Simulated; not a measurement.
# Co6Sc3Sn3, PBE: a self-consistent calculation at fixed positions

Program: an electronic-structure code (development build), plane waves with its own PAW datasets. The cell is a slab in vacuum. It was generated, and needn't be a real material.

## Input

Lengths are in Å, energies in eV and positions fractional. Keys for the starting density, mixing and convergence are left out.

```yaml
crystal:
  lattice:
    - [4.459943, 0.0, 0.0]
    - [-2.237205, 3.893568, 0.0]
    - [0.0, 0.0, 27.08121048]
  atoms:
    - { symbol: Co, position: [0.305275, 0.69355, 0.31387076] }
    - { symbol: Co, position: [0.607412, 0.398136, 0.46192432] }
    - { symbol: Co, position: [0.980241, 0.094762, 0.58161444] }
    - { symbol: Co, position: [0.93896, 0.050063, 0.38808559] }
    - { symbol: Co, position: [0.304708, 0.776353, 0.51808934] }
    - { symbol: Co, position: [0.643119, 0.401826, 0.64928817] }
    - { symbol: Sc, position: [0.628174, 0.389248, 0.33851462] }
    - { symbol: Sc, position: [0.027882, 0.099831, 0.47938771] }
    - { symbol: Sc, position: [0.304193, 0.693542, 0.61985553] }
    - { symbol: Sn, position: [0.264897, 0.645509, 0.41716669] }
    - { symbol: Sn, position: [0.630637, 0.441175, 0.54878921] }
    - { symbol: Sn, position: [0.016433, 0.134633, 0.68612925] }
kpoints:
  mp_grid: { grid: [5, 5, 1], shift: [0.0, 0.5, 0.0] }
magnetization:
  spin_polarized: false
scf:
  occupations: { method: gaussian, width: 0.0188 }
  lower_state_search: "off"
hamiltonian:
  pseudopotentials: { kind: paw }
  xc: pbe
efield:
  axis: 3
  dipole_correction: true
basis:
  ecutwfc: 420
```

## Result

- Free energy: -55234.3514 eV per cell, -4602.8626 eV per atom (its zero depends on the PAW datasets)
- Energy extrapolated to zero smearing: -55234.3495 eV per cell
- Valence electrons: 177
- k-points at the start of the run: 13
- Spin: not polarised

Electrons near each atom are the smooth valence density's integral over a sphere (radii in Å: Co 1.39, Sc 1.40, Sn 1.40). The spheres may overlap, only waves up to 11 Å⁻¹ are summed, and the values aren't ionic charges.

| Atom | Electrons |
|---|---|
| Co 1 | 16.30 |
| Co 2 | 16.85 |
| Co 3 | 16.60 |
| Co 4 | 16.57 |
| Co 5 | 16.63 |
| Co 6 | 16.56 |
| Sc 7 | 9.48 |
| Sc 8 | 9.98 |
| Sc 9 | 9.73 |
| Sn 10 | 12.44 |
| Sn 11 | 12.53 |
| Sn 12 | 12.22 |

Long-wave Fourier components of the smooth valence density, as its integral over the cell times exp(-iG·r), in electrons:

| h k l | d, Å | Re | Im |
|---|---|---|---|
| 0 0 1 | 27.081 | -133 | 0.20 |
| 0 0 2 | 13.541 | 40.7 | -2.00 |
| 0 0 3 | 9.027 | 22.2 | 3.80 |
| 0 0 4 | 6.770 | -21.9 | -2.32 |
| 0 0 5 | 5.416 | -8.98 | -2.40 |
| 0 0 6 | 4.513 | 21.4 | 5.30 |
| 0 1 0 | 3.894 | -11.3 | -7.16 |
| 1 -1 0 | 3.873 | 6.50 | 7.17 |
| 0 0 7 | 3.869 | -4.55 | -1.61 |
| 1 0 0 | 3.867 | -0.34 | -6.34 |
| 0 1 1 | 3.854 | 25.5 | 9.21 |
| 0 1 -1 | 3.854 | -11.0 | 1.99 |
| 1 -1 1 | 3.834 | 1.91 | 10.0 |
| 1 -1 -1 | 3.834 | -14.6 | -14.2 |

This state isn't known to be the ground state.
